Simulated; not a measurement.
# ORuCa3, a composed functional: a self-consistent calculation at fixed positions

Program: an electronic-structure code (development build), plane waves with its own PAW datasets. The cell is a known structure type with other elements put in, at an estimated volume. It was generated, and needn't be a real material.

## Input

Lengths are in Å, energies in eV and positions fractional. Keys for the starting density, mixing and convergence are left out.

```yaml
crystal:
  lattice:
    - [4.70306691, 0.0, 0.0]
    - [0.0, 4.70306691, 0.0]
    - [0.0, 0.0, 4.70306691]
  atoms:
    - { symbol: O, position: [0.5, 0.5, 0.5] }
    - { symbol: Ru, position: [0.0, 0.0, 0.0] }
    - { symbol: Ca, position: [0.0, 0.5, 0.5] }
    - { symbol: Ca, position: [0.5, 0.0, 0.5] }
    - { symbol: Ca, position: [0.5, 0.5, 0.0] }
kpoints:
  mp_grid: { grid: [4, 4, 4], shift: [0.0, 0.0, 0.0] }
magnetization:
  spin_polarized: false
scf:
  occupations: { method: fermi_dirac }
  lower_state_search: "off"
hamiltonian:
  pseudopotentials: { kind: paw }
  xc: { exchange: b88, correlation: vwn5 }
basis:
  ecutwfc: 420
```

## Result

- Free energy: -12053.4987 eV per cell, -2410.6997 eV per atom (its zero depends on the PAW datasets)
- Energy extrapolated to zero smearing: -12053.4329 eV per cell
- Valence electrons: 52
- k-points at the start of the run: 10
- Spin: not polarised

Electrons near each atom are the smooth valence density's integral over a sphere (radii in Å: O 0.95, Ru 1.40, Ca 1.40). The spheres may overlap, only waves up to 11 Å⁻¹ are summed, and the values aren't ionic charges.

| Atom | Electrons |
|---|---|
| O 1 | 5.74 |
| Ru 2 | 14.96 |
| Ca 3 | 8.60 |
| Ca 4 | 8.60 |
| Ca 5 | 8.60 |

Long-wave Fourier components of the smooth valence density, as its integral over the cell times exp(-iG·r), in electrons:

| h k l | d, Å | Re | Im |
|---|---|---|---|
| 0 0 1 | 4.703 | 0.09 | 0.00 |
| 0 1 0 | 4.703 | 0.09 | 0.00 |
| 1 0 0 | 4.703 | 0.09 | 0.00 |
| 0 1 1 | 3.326 | 9.39 | 0.00 |
| 0 1 -1 | 3.326 | 9.39 | 0.00 |
| 1 0 1 | 3.326 | 9.39 | 0.00 |
| 1 0 -1 | 3.326 | 9.39 | 0.00 |
| 1 1 0 | 3.326 | 9.39 | 0.00 |
| 1 -1 0 | 3.326 | 9.39 | 0.00 |
| 1 1 1 | 2.715 | 20.0 | 0.00 |
| 1 1 -1 | 2.715 | 20.0 | 0.00 |
| 1 -1 1 | 2.715 | 20.0 | 0.00 |
| 1 -1 -1 | 2.715 | 20.0 | 0.00 |
| 0 0 2 | 2.352 | 24.7 | 0.00 |

This state isn't known to be the ground state.
